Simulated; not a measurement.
# Hf2Ge6BaMg2Li2, r2SCAN: a self-consistent calculation at fixed positions

Program: an electronic-structure code (development build), plane waves with its own PAW datasets. The cell is a stack of two films. It was generated, and needn't be a real material.

## Input

Lengths are in Å, energies in eV and positions fractional. Keys for the starting density, mixing and convergence are left out.

```yaml
crystal:
  lattice:
    - [8.451873, -0.035295, -0.192118]
    - [-0.017567, 4.088333, 0.032755]
    - [-0.1923, 0.065875, 8.356067]
  atoms:
    - { symbol: Hf, position: [0.833511, 0.263149, 0.162094] }
    - { symbol: Hf, position: [0.248142, 0.692404, 0.081736] }
    - { symbol: Ge, position: [0.458466, 0.217319, 0.050415] }
    - { symbol: Ge, position: [0.532069, 0.771374, 0.210993] }
    - { symbol: Ge, position: [0.181026, 0.250836, 0.27572] }
    - { symbol: Ge, position: [0.966815, 0.756869, 0.323398] }
    - { symbol: Ba, position: [0.775567, 0.965435, 0.710925] }
    - { symbol: Mg, position: [0.414826, 0.997377, 0.574601] }
    - { symbol: Mg, position: [0.133741, 0.056747, 0.886622] }
    - { symbol: Li, position: [0.098469, 0.457621, 0.640288] }
    - { symbol: Li, position: [0.460879, 0.484575, 0.812196] }
    - { symbol: Ge, position: [0.08194, 0.995111, 0.469745] }
    - { symbol: Ge, position: [0.548695, 0.466748, 0.421849] }
kpoints:
  mp_grid: { grid: [2, 5, 2], shift: [0.0, 0.5, 0.0] }
magnetization:
  spin_polarized: false
scf:
  occupations: { method: fermi_dirac }
  lower_state_search: "off"
hamiltonian:
  pseudopotentials: { kind: paw }
  xc: r2scan
basis:
  ecutwfc: 500
```

## Result

- Free energy: -67501.8504 eV per cell, -5192.4500 eV per atom (its zero depends on the PAW datasets)
- Energy extrapolated to zero smearing: -67501.7351 eV per cell
- Valence electrons: 172
- k-points at the start of the run: 12
- Spin: not polarised

Electrons near each atom are the smooth valence density's integral over a sphere (radii in Å: Hf 1.40, Ge 1.40, Ba 1.40, Mg 1.40, Li 1.40). The spheres may overlap, only waves up to 11 Å⁻¹ are summed, and the values aren't ionic charges.

| Atom | Electrons |
|---|---|
| Hf 1 | 23.72 |
| Hf 2 | 24.27 |
| Ge 3 | 13.17 |
| Ge 4 | 13.37 |
| Ge 5 | 13.42 |
| Ge 6 | 13.98 |
| Ba 7 | 7.39 |
| Mg 8 | 8.93 |
| Mg 9 | 9.11 |
| Li 10 | 2.80 |
| Li 11 | 2.77 |
| Ge 12 | 14.22 |
| Ge 13 | 13.12 |

Long-wave Fourier components of the smooth valence density, as its integral over the cell times exp(-iG·r), in electrons:

| h k l | d, Å | Re | Im |
|---|---|---|---|
| 1 0 0 | 8.445 | 3.30 | -21.6 |
| 0 0 1 | 8.349 | 13.2 | -60.1 |
| 1 0 -1 | 6.077 | -5.80 | -4.80 |
| 1 0 1 | 5.806 | -5.78 | -16.7 |
| 2 0 0 | 4.223 | 8.01 | -1.94 |
| 0 0 2 | 4.174 | -0.71 | -23.4 |
| 0 1 0 | 4.088 | 11.9 | -5.29 |
| 2 0 -1 | 3.839 | -34.7 | 19.1 |
| 1 0 -2 | 3.812 | -16.1 | -38.3 |
| 2 0 1 | 3.701 | -25.9 | 13.4 |
| 0 1 1 | 3.694 | -9.05 | 9.43 |
| 1 -1 0 | 3.691 | -1.04 | -2.89 |
| 1 0 2 | 3.676 | -11.7 | -9.47 |
| 1 1 0 | 3.668 | 30.5 | -9.50 |

This state isn't known to be the ground state.
